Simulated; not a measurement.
# Se4Bi2Cd2I2, PBE: a self-consistent calculation at fixed positions

Program: an electronic-structure code (development build), plane waves with its own PAW datasets. The cell is a crystal's, with a point defect. It was generated, and needn't be a real material.

## Input

Lengths are in Å, energies in eV and positions fractional. Keys for the starting density, mixing and convergence are left out.

```yaml
crystal:
  lattice:
    - [-0.006336, 4.136224, -0.025314]
    - [6.636911, -2.078435, -0.000848]
    - [0.172217, 0.061309, -10.171433]
  atoms:
    - { symbol: Se, position: [0.239959, 0.579035, 0.318515] }
    - { symbol: Bi, position: [0.749359, 0.415782, 0.685208] }
    - { symbol: Cd, position: [0.967119, 0.996401, 0.497001] }
    - { symbol: Cd, position: [0.98107, 0.992146, 0.989372] }
    - { symbol: I, position: [0.356029, 0.70778, 0.922623] }
    - { symbol: I, position: [0.656308, 0.278393, 0.078246] }
    - { symbol: Bi, position: [0.911086, 0.840158, 0.260158] }
    - { symbol: Se, position: [0.092974, 0.154536, 0.746875] }
    - { symbol: Se, position: [0.380428, 0.712351, 0.564715] }
    - { symbol: Se, position: [0.612219, 0.28274, 0.442482] }
kpoints:
  mp_grid: { grid: [5, 3, 2], shift: [0.5, 0.5, 0.0] }
magnetization:
  spin_polarized: false
scf:
  occupations: { method: fermi_dirac }
  lower_state_search: "off"
hamiltonian:
  pseudopotentials: { kind: paw }
  xc: pbe
basis:
  ecutwfc: 420
```

## Result

- Free energy: -78205.9131 eV per cell, -7820.5913 eV per atom (its zero depends on the PAW datasets)
- Energy extrapolated to zero smearing: -78205.8818 eV per cell
- Valence electrons: 168
- k-points at the start of the run: 16
- Spin: not polarised

Electrons near each atom are the smooth valence density's integral over a sphere (radii in Å: Se 1.40, Bi 1.40, Cd 1.40, I 1.40). The spheres may overlap, only waves up to 11 Å⁻¹ are summed, and the values aren't ionic charges.

| Atom | Electrons |
|---|---|
| Se 1 | 14.83 |
| Bi 2 | 12.74 |
| Cd 3 | 18.77 |
| Cd 4 | 18.74 |
| I 5 | 15.10 |
| I 6 | 15.09 |
| Bi 7 | 12.90 |
| Se 8 | 15.06 |
| Se 9 | 14.88 |
| Se 10 | 14.98 |

Long-wave Fourier components of the smooth valence density, as its integral over the cell times exp(-iG·r), in electrons:

| h k l | d, Å | Re | Im |
|---|---|---|---|
| 0 0 1 | 10.171 | -13.2 | 1.78 |
| 0 1 0 | 6.633 | 14.6 | 0.07 |
| 0 1 1 | 5.604 | 18.7 | 3.01 |
| 0 1 -1 | 5.508 | -1.15 | -3.39 |
| 0 0 2 | 5.085 | 27.3 | 4.89 |
| 0 1 2 | 4.073 | 12.1 | 2.45 |
| 0 1 -2 | 3.999 | 37.5 | 1.19 |
| 1 -1 0 | 3.952 | 11.6 | 7.54 |
| 1 0 0 | 3.945 | 17.3 | 1.05 |
| 1 0 1 | 3.699 | 11.0 | 2.02 |
| 1 -1 1 | 3.691 | -6.97 | 4.27 |
| 1 -1 -1 | 3.676 | 9.34 | -6.48 |
| 1 0 -1 | 3.657 | -3.34 | -1.09 |
| 0 0 3 | 3.390 | 14.3 | -0.30 |

This state isn't known to be the ground state.
